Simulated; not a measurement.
# OCa, r2SCAN: a self-consistent calculation at fixed positions

Program: an electronic-structure code (development build), plane waves with its own PAW datasets. The system is an isolated atom, molecule or cluster in a periodic box.

## Input

Lengths are in Å, energies in eV and positions fractional. Keys for the starting density, mixing and convergence are left out.

```yaml
crystal:
  lattice:
    - [9.700946, 0.0, 0.0]
    - [0.0, 9.700946, 0.0]
    - [0.0, 0.0, 9.700946]
  atoms:
    - { symbol: O, position: [0.5, 0.5, 0.369046635], spin: 2.0 }
    - { symbol: Ca, position: [0.5, 0.5, 0.630953365], spin: 0.0 }
kpoints:
  mp_grid: { grid: [1, 1, 1], shift: [0.0, 0.0, 0.0] }
magnetization:
  spin_polarized: true
scf:
  occupations: { method: fermi_dirac, width: 0.0193 }
hamiltonian:
  pseudopotentials: { kind: paw }
  xc: r2scan
basis:
  ecutwfc: 500
```

## Result

- Free energy: -2385.8385 eV per cell, -1192.9192 eV per atom (its zero depends on the PAW datasets)
- Energy extrapolated to zero smearing: -2385.8385 eV per cell
- Valence electrons: 16
- k-points at the start of the run: 1 (the crystal's symmetry wasn't imposed)
- Spin: collinear
- Total spin moment of the cell: about 2.0 μB

Electrons near each atom are the smooth valence density's integral over a sphere (radii in Å: O 0.95, Ca 1.40). The spheres may overlap, only waves up to 11 Å⁻¹ are summed, and the values aren't ionic charges. The spin moments are the program's own, from other spheres that don't overlap.

| Atom | Electrons | Spin moment, μB |
|---|---|---|
| O 1 | 5.30 | 0.97 |
| Ca 2 | 8.22 | 0.06 |

Long-wave Fourier components of the smooth valence density, as its integral over the cell times exp(-iG·r), in electrons:

| h k l | d, Å | Re | Im |
|---|---|---|---|
| 0 0 1 | 9.701 | -10.1 | 1.85 |
| 0 1 0 | 9.701 | -15.1 | 0.00 |
| 1 0 0 | 9.701 | -15.1 | 0.00 |
| 0 1 1 | 6.860 | 9.64 | -1.61 |
| 0 1 -1 | 6.860 | 9.64 | 1.61 |
| 1 0 1 | 6.860 | 9.64 | -1.61 |
| 1 0 -1 | 6.860 | 9.64 | 1.61 |
| 1 1 0 | 6.860 | 14.2 | 0.00 |
| 1 -1 0 | 6.860 | 14.3 | 0.00 |
| 1 1 1 | 5.601 | -9.16 | 1.47 |
| 1 1 -1 | 5.601 | -9.16 | -1.47 |
| 1 -1 1 | 5.601 | -9.25 | 1.38 |
| 1 -1 -1 | 5.601 | -9.25 | -1.38 |
| 0 0 2 | 4.851 | -1.04 | -1.69 |

This state isn't known to be the ground state.
